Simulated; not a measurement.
# OGeNCH6, r2SCAN: a self-consistent calculation at fixed positions

Program: an electronic-structure code (development build), plane waves with its own PAW datasets. The system is an isolated atom, molecule or cluster in a periodic box.

## Input

Lengths are in Å, energies in eV and positions fractional. Keys for the starting density, mixing and convergence are left out.

```yaml
crystal:
  lattice:
    - [12.350441, 0.0, 0.0]
    - [0.0, 12.051873, 0.0]
    - [0.0, 0.0, 10.921548]
  atoms:
    - { symbol: O, position: [0.356842695, 0.467633347, 0.37207071] }
    - { symbol: Ge, position: [0.423656985, 0.566094252, 0.462172281], spin: 1.0 }
    - { symbol: "N", position: [0.534694842, 0.491402572, 0.563586625] }
    - { symbol: C, position: [0.57827336, 0.41090391, 0.478591235] }
    - { symbol: H, position: [0.361930957, 0.391586326, 0.402966748] }
    - { symbol: H, position: [0.4868363, 0.650763629, 0.39760504] }
    - { symbol: H, position: [0.492064853, 0.446729776, 0.62792929] }
    - { symbol: H, position: [0.530295724, 0.349236371, 0.45623515] }
    - { symbol: H, position: [0.643157305, 0.361107156, 0.536851902] }
    - { symbol: H, position: [0.631920406, 0.439777883, 0.413652229] }
kpoints:
  mp_grid: { grid: [1, 1, 1], shift: [0.0, 0.0, 0.0] }
magnetization:
  spin_polarized: true
scf:
  occupations: { method: fermi_dirac, width: 0.0127 }
hamiltonian:
  pseudopotentials: { kind: paw }
  xc: r2scan
basis:
  ecutwfc: 500
```

## Result

- Free energy: -5601.4653 eV per cell, -560.1465 eV per atom (its zero depends on the PAW datasets)
- Energy extrapolated to zero smearing: -5601.4653 eV per cell
- Valence electrons: 35
- k-points at the start of the run: 1
- Spin: collinear
- Total spin moment of the cell: about 1.0 μB

Electrons near each atom are the smooth valence density's integral over a sphere (radii in Å: O 0.95, Ge 1.40, N 1.02, C 1.06, H 0.66). The spheres may overlap, only waves up to 11 Å⁻¹ are summed, and the values aren't ionic charges. The spin moments are the program's own, from other spheres that don't overlap.

| Atom | Electrons | Spin moment, μB |
|---|---|---|
| O 1 | 5.89 | 0.04 |
| Ge 2 | 13.70 | 0.04 |
| N 3 | 5.28 | 0.03 |
| C 4 | 4.85 | 0.00 |
| H 5 | 1.02 | 0.00 |
| H 6 | 0.73 | 0.06 |
| H 7 | 0.95 | 0.00 |
| H 8 | 1.04 | 0.00 |
| H 9 | 0.79 | 0.01 |
| H 10 | 0.96 | 0.00 |

Long-wave Fourier components of the smooth valence density, as its integral over the cell times exp(-iG·r), in electrons:

| h k l | d, Å | Re | Im |
|---|---|---|---|
| 1 0 0 | 12.350 | -28.6 | -7.17 |
| 0 1 0 | 12.052 | -30.8 | 0.09 |
| 0 0 1 | 10.921 | -30.3 | -6.99 |
| 1 1 0 | 8.626 | 28.2 | 6.18 |
| 1 -1 0 | 8.626 | 22.0 | 7.65 |
| 1 0 1 | 8.181 | 20.0 | 10.0 |
| 1 0 -1 | 8.181 | 30.3 | 0.83 |
| 0 1 1 | 8.093 | 26.8 | 5.59 |
| 0 1 -1 | 8.093 | 26.2 | -6.51 |
| 1 1 1 | 6.769 | -21.1 | -8.06 |
| 1 1 -1 | 6.769 | -29.4 | -0.69 |
| 1 -1 1 | 6.769 | -13.3 | -10.2 |
| 1 -1 -1 | 6.769 | -24.1 | -2.21 |
| 2 0 0 | 6.175 | 14.1 | 9.64 |

This state isn't known to be the ground state.
